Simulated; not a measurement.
# S4C4Pb2N4, PBE: a self-consistent calculation at fixed positions

Program: an electronic-structure code (development build), plane waves with its own PAW datasets. The cell is a slab in vacuum. It was generated, and needn't be a real material.

## Input

Lengths are in Å, energies in eV and positions fractional. Keys for the starting density, mixing and convergence are left out.

```yaml
crystal:
  lattice:
    - [5.944402, 0.0, 0.0]
    - [0.325364, 8.344692, 0.0]
    - [0.0, 0.0, 14.849584]
  atoms:
    - { symbol: S, position: [0.452695, 0.834803, 0.083285] }
    - { symbol: S, position: [0.011258, 0.682288, 0.240864] }
    - { symbol: S, position: [0.932376, 0.18247, 0.283171] }
    - { symbol: S, position: [0.353532, 0.335765, 0.136847] }
    - { symbol: C, position: [0.422825, 0.894887, 0.193631] }
    - { symbol: C, position: [0.756422, 0.613197, 0.273836] }
    - { symbol: C, position: [0.936229, 0.120076, 0.181261] }
    - { symbol: C, position: [0.591686, 0.411315, 0.088359] }
    - { symbol: Pb, position: [0.937394, 0.765472, 0.037265] }
    - { symbol: Pb, position: [0.430818, 0.255398, 0.326148] }
    - { symbol: "N", position: [0.4214, 0.956355, 0.262095] }
    - { symbol: "N", position: [0.59737, 0.565147, 0.30354] }
    - { symbol: "N", position: [0.930579, 0.043975, 0.104568] }
    - { symbol: "N", position: [0.793887, 0.436258, 0.058038] }
kpoints:
  mp_grid: { grid: [3, 2, 1], shift: [0.0, 0.0, 0.0] }
magnetization:
  spin_polarized: false
scf:
  occupations: { method: fermi_dirac }
  lower_state_search: "off"
hamiltonian:
  pseudopotentials: { kind: paw }
  xc: pbe
basis:
  ecutwfc: 420
```

## Result

- Free energy: -29955.4483 eV per cell, -2139.6749 eV per atom (its zero depends on the PAW datasets)
- Energy extrapolated to zero smearing: -29955.4482 eV per cell
- Valence electrons: 88
- k-points at the start of the run: 4
- Spin: not polarised

Electrons near each atom are the smooth valence density's integral over a sphere (radii in Å: S 1.32, C 1.06, Pb 1.40, N 1.02). The spheres may overlap, only waves up to 11 Å⁻¹ are summed, and the values aren't ionic charges.

| Atom | Electrons |
|---|---|
| S 1 | 5.48 |
| S 2 | 5.45 |
| S 3 | 5.69 |
| S 4 | 5.42 |
| C 5 | 4.85 |
| C 6 | 4.91 |
| C 7 | 4.43 |
| C 8 | 4.24 |
| Pb 9 | 11.72 |
| Pb 10 | 11.72 |
| N 11 | 5.35 |
| N 12 | 5.37 |
| N 13 | 4.97 |
| N 14 | 4.92 |

Long-wave Fourier components of the smooth valence density, as its integral over the cell times exp(-iG·r), in electrons:

| h k l | d, Å | Re | Im |
|---|---|---|---|
| 0 0 1 | 14.850 | 27.2 | -61.5 |
| 0 1 0 | 8.345 | 0.75 | 0.24 |
| 0 0 2 | 7.425 | -14.9 | -15.1 |
| 0 1 1 | 7.275 | -4.23 | 12.0 |
| 0 1 -1 | 7.275 | 7.83 | 15.0 |
| 1 0 0 | 5.940 | -3.08 | 7.73 |
| 0 1 2 | 5.547 | 7.01 | 6.73 |
| 0 1 -2 | 5.547 | -11.9 | 15.8 |
| 1 0 1 | 5.515 | 13.9 | 16.0 |
| 1 0 -1 | 5.515 | 10.2 | 0.26 |
| 0 0 3 | 4.950 | 17.2 | -3.56 |
| 1 1 0 | 4.931 | -1.43 | 4.08 |
| 1 -1 0 | 4.752 | 10.6 | -19.7 |
| 1 1 1 | 4.679 | 2.78 | 3.36 |

This state isn't known to be the ground state.
